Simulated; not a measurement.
# Os3Tb3Ga9, PBE: a self-consistent calculation at fixed positions

Program: an electronic-structure code (development build), plane waves with its own PAW datasets. The cell matches entry 1536155 of the Crystallography Open Database, at 0.994 times its volume per atom.

## Input

Lengths are in Å, energies in eV and positions fractional. Keys for the starting density, mixing and convergence are left out.

```yaml
crystal:
  lattice:
    - [6.394185, 0.0, 0.0]
    - [0.0, 6.394185, 0.0]
    - [0.0, 0.0, 6.394185]
  atoms:
    - { symbol: Os, position: [0.0, 0.5, 0.5] }
    - { symbol: Os, position: [0.5, 0.0, 0.5] }
    - { symbol: Os, position: [0.5, 0.5, 0.0] }
    - { symbol: Tb, position: [0.5, 0.0, 0.0] }
    - { symbol: Tb, position: [0.0, 0.5, 0.0] }
    - { symbol: Tb, position: [0.0, 0.0, 0.5] }
    - { symbol: Ga, position: [0.0, 0.0, 0.0] }
    - { symbol: Ga, position: [0.29015, 0.29015, 0.29015] }
    - { symbol: Ga, position: [0.70985, 0.29015, 0.29015] }
    - { symbol: Ga, position: [0.70985, 0.70985, 0.29015] }
    - { symbol: Ga, position: [0.29015, 0.70985, 0.29015] }
    - { symbol: Ga, position: [0.29015, 0.70985, 0.70985] }
    - { symbol: Ga, position: [0.70985, 0.70985, 0.70985] }
    - { symbol: Ga, position: [0.70985, 0.29015, 0.70985] }
    - { symbol: Ga, position: [0.29015, 0.29015, 0.70985] }
kpoints:
  mp_grid: { grid: [3, 3, 3], shift: [0.0, 0.0, 0.0] }
magnetization:
  spin_polarized: false
scf:
  occupations: { method: fermi_dirac }
  lower_state_search: "off"
hamiltonian:
  pseudopotentials: { kind: paw }
  xc: pbe
basis:
  ecutwfc: 420
```

## Result

- Free energy: -98023.9293 eV per cell, -6534.9286 eV per atom (its zero depends on the PAW datasets)
- Energy extrapolated to zero smearing: -98022.7848 eV per cell
- Valence electrons: 222
- k-points at the start of the run: 4
- Spin: not polarised

Electrons near each atom are the smooth valence density's integral over a sphere (radii in Å: Os 1.40, Tb 1.40, Ga 1.40). The spheres may overlap, only waves up to 11 Å⁻¹ are summed, and the values aren't ionic charges.

| Atom | Electrons |
|---|---|
| Os 1 | 14.93 |
| Os 2 | 14.93 |
| Os 3 | 14.93 |
| Tb 4 | 16.98 |
| Tb 5 | 16.98 |
| Tb 6 | 16.98 |
| Ga 7 | 11.83 |
| Ga 8 | 12.32 |
| Ga 9 | 12.32 |
| Ga 10 | 12.32 |
| Ga 11 | 12.32 |
| Ga 12 | 12.32 |
| Ga 13 | 12.32 |
| Ga 14 | 12.32 |
| Ga 15 | 12.32 |

Long-wave Fourier components of the smooth valence density, as its integral over the cell times exp(-iG·r), in electrons:

| h k l | d, Å | Re | Im |
|---|---|---|---|
| 0 0 1 | 6.394 | -9.09 | 0.00 |
| 0 1 0 | 6.394 | -9.09 | 0.00 |
| 1 0 0 | 6.394 | -9.09 | 0.00 |
| 0 1 1 | 4.521 | -11.1 | 0.00 |
| 0 1 -1 | 4.521 | -11.1 | 0.00 |
| 1 0 1 | 4.521 | -11.1 | 0.00 |
| 1 0 -1 | 4.521 | -11.1 | 0.00 |
| 1 1 0 | 4.521 | -11.1 | 0.00 |
| 1 -1 0 | 4.521 | -11.1 | 0.00 |
| 1 1 1 | 3.692 | 1.46 | 0.00 |
| 1 1 -1 | 3.692 | 1.46 | 0.00 |
| 1 -1 1 | 3.692 | 1.46 | 0.00 |
| 1 -1 -1 | 3.692 | 1.46 | 0.00 |
| 0 0 2 | 3.197 | 9.18 | 0.00 |

This state isn't known to be the ground state.
